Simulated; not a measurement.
# Sn2Rb4Au7, r2SCAN: a self-consistent calculation at fixed positions

Program: an electronic-structure code (development build), plane waves with its own PAW datasets. The cell is strained, with displaced atoms. It was generated, and needn't be a real material.

## Input

Lengths are in Å, energies in eV and positions fractional. Keys for the starting density, mixing and convergence are left out.

```yaml
crystal:
  lattice:
    - [6.6788, 0.018819, -0.155589]
    - [-3.323103, 5.830523, 0.053065]
    - [-3.555801, 1.896523, 9.739017]
  atoms:
    - { symbol: Sn, position: [0.445737, 0.555156, 0.342459] }
    - { symbol: Sn, position: [0.56142, 0.468189, 0.64299] }
    - { symbol: Rb, position: [0.802761, 0.178425, 0.424525] }
    - { symbol: Rb, position: [0.166315, 0.796744, 0.561906] }
    - { symbol: Au, position: [0.030196, 0.03019, 0.003333] }
    - { symbol: Au, position: [0.781516, 0.204844, 0.774061] }
    - { symbol: Au, position: [0.744248, 0.788551, 0.764377] }
    - { symbol: Au, position: [0.203266, 0.214042, 0.77394] }
    - { symbol: Au, position: [0.206474, 0.770992, 0.226957] }
    - { symbol: Au, position: [0.806046, 0.807433, 0.219528] }
    - { symbol: Au, position: [0.224426, 0.190809, 0.249435] }
    - { symbol: Rb, position: [0.681526, 0.309973, 0.053839] }
    - { symbol: Rb, position: [0.289935, 0.691178, 0.942129] }
kpoints:
  mp_grid: { grid: [3, 3, 2], shift: [0.5, 0.0, 0.0] }
magnetization:
  spin_polarized: false
scf:
  occupations: { method: gaussian, width: 0.0507 }
  lower_state_search: "off"
hamiltonian:
  pseudopotentials: { kind: paw }
  xc: r2scan
basis:
  ecutwfc: 500
```

## Result

- Free energy: -117338.0366 eV per cell, -9026.0028 eV per atom (its zero depends on the PAW datasets)
- Energy extrapolated to zero smearing: -117338.0345 eV per cell
- Valence electrons: 197
- k-points at the start of the run: 10
- Spin: not polarised

Electrons near each atom are the smooth valence density's integral over a sphere (radii in Å: Sn 1.40, Rb 1.40, Au 1.40). The spheres may overlap, only waves up to 11 Å⁻¹ are summed, and the values aren't ionic charges.

| Atom | Electrons |
|---|---|
| Sn 1 | 12.56 |
| Sn 2 | 12.48 |
| Rb 3 | 7.45 |
| Rb 4 | 7.46 |
| Au 5 | 17.94 |
| Au 6 | 17.95 |
| Au 7 | 17.96 |
| Au 8 | 17.87 |
| Au 9 | 18.01 |
| Au 10 | 17.92 |
| Au 11 | 17.98 |
| Rb 12 | 7.46 |
| Rb 13 | 7.46 |

Long-wave Fourier components of the smooth valence density, as its integral over the cell times exp(-iG·r), in electrons:

| h k l | d, Å | Re | Im |
|---|---|---|---|
| 0 0 1 | 9.661 | 16.4 | -1.45 |
| 0 1 0 | 5.734 | 19.8 | -0.55 |
| 1 -1 -1 | 5.709 | 17.5 | 0.10 |
| 1 0 0 | 5.646 | 15.4 | -2.31 |
| 1 0 -1 | 5.475 | 52.7 | 2.09 |
| 0 1 1 | 5.401 | 49.6 | -4.95 |
| 1 -1 0 | 5.304 | 49.8 | 3.23 |
| 0 0 2 | 4.831 | -64.0 | 1.36 |
| 1 -1 -2 | 4.600 | -5.74 | -4.24 |
| 0 1 -1 | 4.565 | -3.57 | -0.10 |
| 1 0 1 | 4.437 | -7.67 | -5.90 |
| 1 0 -2 | 4.197 | -0.67 | -1.08 |
| 0 1 2 | 4.097 | 8.34 | -1.43 |
| 1 -1 1 | 4.022 | -2.99 | 0.20 |

This state isn't known to be the ground state.
